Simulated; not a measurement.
# Ta2As2, PBE: a self-consistent calculation at fixed positions

Program: an electronic-structure code (development build), plane waves with its own PAW datasets. The cell is a known structure type with other elements put in, at an estimated volume. It was generated, and needn't be a real material.

## Input

Lengths are in Å, energies in eV and positions fractional. Keys for the starting density, mixing and convergence are left out.

```yaml
crystal:
  lattice:
    - [3.58395, 0.0, 0.0]
    - [-1.791975, 3.103795, 0.0]
    - [0.0, 0.0, 5.804824]
  atoms:
    - { symbol: Ta, position: [0.33333, 0.66667, 0.0] }
    - { symbol: Ta, position: [0.66666, 0.33333, 0.5] }
    - { symbol: As, position: [0.33333, 0.66667, 0.385] }
    - { symbol: As, position: [0.66666, 0.33333, 0.885] }
kpoints:
  mp_grid: { grid: [6, 6, 3], shift: [0.0, 0.0, 0.5] }
magnetization:
  spin_polarized: false
scf:
  occupations: { method: gaussian, width: 0.0533 }
  lower_state_search: "off"
hamiltonian:
  pseudopotentials: { kind: paw }
  xc: pbe
basis:
  ecutwfc: 420
```

## Result

- Free energy: -29567.1305 eV per cell, -7391.7826 eV per atom (its zero depends on the PAW datasets)
- Energy extrapolated to zero smearing: -29567.1285 eV per cell
- Valence electrons: 56
- k-points at the start of the run: 14
- Spin: not polarised

Electrons near each atom are the smooth valence density's integral over a sphere (radii in Å: Ta 1.40, As 1.40). The spheres may overlap, only waves up to 11 Å⁻¹ are summed, and the values aren't ionic charges.

| Atom | Electrons |
|---|---|
| Ta 1 | 12.32 |
| Ta 2 | 12.32 |
| As 3 | 15.79 |
| As 4 | 15.79 |

Long-wave Fourier components of the smooth valence density, as its integral over the cell times exp(-iG·r), in electrons:

| h k l | d, Å | Re | Im |
|---|---|---|---|
| 0 1 0 | 3.104 | -17.3 | 0.00 |
| 1 0 0 | 3.104 | -17.3 | 0.00 |
| 1 -1 0 | 3.104 | -17.3 | 0.00 |
| 0 0 2 | 2.902 | 15.3 | 19.7 |
| 0 1 1 | 2.737 | 10.9 | -2.09 |
| 0 1 -1 | 2.737 | -10.9 | -2.09 |
| 1 0 1 | 2.737 | -10.9 | 2.09 |
| 1 0 -1 | 2.737 | 10.9 | 2.09 |
| 1 -1 1 | 2.737 | 10.9 | -2.09 |
| 1 -1 -1 | 2.737 | -10.9 | -2.09 |
| 0 1 2 | 2.120 | -4.90 | -7.58 |
| 0 1 -2 | 2.120 | -4.90 | 7.58 |
| 1 0 2 | 2.120 | -4.90 | -7.58 |
| 1 0 -2 | 2.120 | -4.90 | 7.58 |

This state isn't known to be the ground state.
